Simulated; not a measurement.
# Ga2H4SrY2C, a composed functional: a self-consistent calculation at fixed positions

Program: an electronic-structure code (development build), plane waves with its own PAW datasets. The cell is a stack of two films. It was generated, and needn't be a real material.

## Input

Lengths are in Å, energies in eV and positions fractional. Keys for the starting density, mixing and convergence are left out.

```yaml
crystal:
  lattice:
    - [3.990885, 0.001236, 0.001011]
    - [1.087302, -5.969575, -0.000773]
    - [0.001633, 0.001132, 6.447281]
  atoms:
    - { symbol: Ga, position: [0.292288, 0.434864, 0.182965] }
    - { symbol: Ga, position: [0.703703, 0.605081, 0.309362] }
    - { symbol: H, position: [0.389293, 0.213714, 0.358365] }
    - { symbol: H, position: [0.599787, 0.823038, 0.14261] }
    - { symbol: Sr, position: [0.986955, 0.020869, 0.244604] }
    - { symbol: H, position: [0.210185, 0.410286, 0.867662] }
    - { symbol: H, position: [0.208155, 0.198768, 0.567458] }
    - { symbol: "Y", position: [0.205943, 0.032917, 0.861664] }
    - { symbol: "Y", position: [0.215547, 0.564719, 0.570636] }
    - { symbol: C, position: [0.701931, 0.797994, 0.712921] }
kpoints:
  mp_grid: { grid: [5, 3, 3], shift: [0.0, 0.0, 0.5] }
magnetization:
  spin_polarized: false
scf:
  occupations: { method: fermi_dirac }
  lower_state_search: "off"
hamiltonian:
  pseudopotentials: { kind: paw }
  xc:
    exchange: { pbe: { weight: 1.0, kappa: 0.664, mu: 0.1728 } }
    correlation: pbe
basis:
  ecutwfc: 420
```

## Result

- Free energy: -18977.2046 eV per cell, -1897.7205 eV per atom (its zero depends on the PAW datasets)
- Energy extrapolated to zero smearing: -18977.1366 eV per cell
- Valence electrons: 66
- k-points at the start of the run: 23
- Spin: not polarised

Electrons near each atom are the smooth valence density's integral over a sphere (radii in Å: Ga 1.40, H 0.66, Sr 1.40, Y 1.40, C 1.06). The spheres may overlap, only waves up to 11 Å⁻¹ are summed, and the values aren't ionic charges.

| Atom | Electrons |
|---|---|
| Ga 1 | 12.41 |
| Ga 2 | 12.57 |
| H 3 | 0.64 |
| H 4 | 0.67 |
| Sr 5 | 8.27 |
| H 6 | 0.62 |
| H 7 | 0.64 |
| Y 8 | 9.00 |
| Y 9 | 9.16 |
| C 10 | 3.36 |

Long-wave Fourier components of the smooth valence density, as its integral over the cell times exp(-iG·r), in electrons:

| h k l | d, Å | Re | Im |
|---|---|---|---|
| 0 0 1 | 6.447 | -2.66 | -15.9 |
| 0 1 0 | 5.970 | -10.5 | 5.18 |
| 0 1 -1 | 4.381 | 10.4 | -20.2 |
| 0 1 1 | 4.380 | 8.16 | 5.92 |
| 1 0 0 | 3.926 | 1.95 | -11.5 |
| 1 1 0 | 3.588 | -3.34 | 0.37 |
| 1 0 1 | 3.354 | 5.81 | -3.52 |
| 1 0 -1 | 3.353 | -5.65 | -7.23 |
| 0 0 2 | 3.224 | -17.9 | -0.77 |
| 1 1 1 | 3.136 | 2.74 | -3.29 |
| 1 1 -1 | 3.135 | -1.03 | 0.58 |
| 1 -1 0 | 3.040 | 20.6 | 4.52 |
| 0 2 0 | 2.985 | 18.1 | -7.57 |
| 0 1 -2 | 2.837 | 3.95 | -9.88 |

This state isn't known to be the ground state.
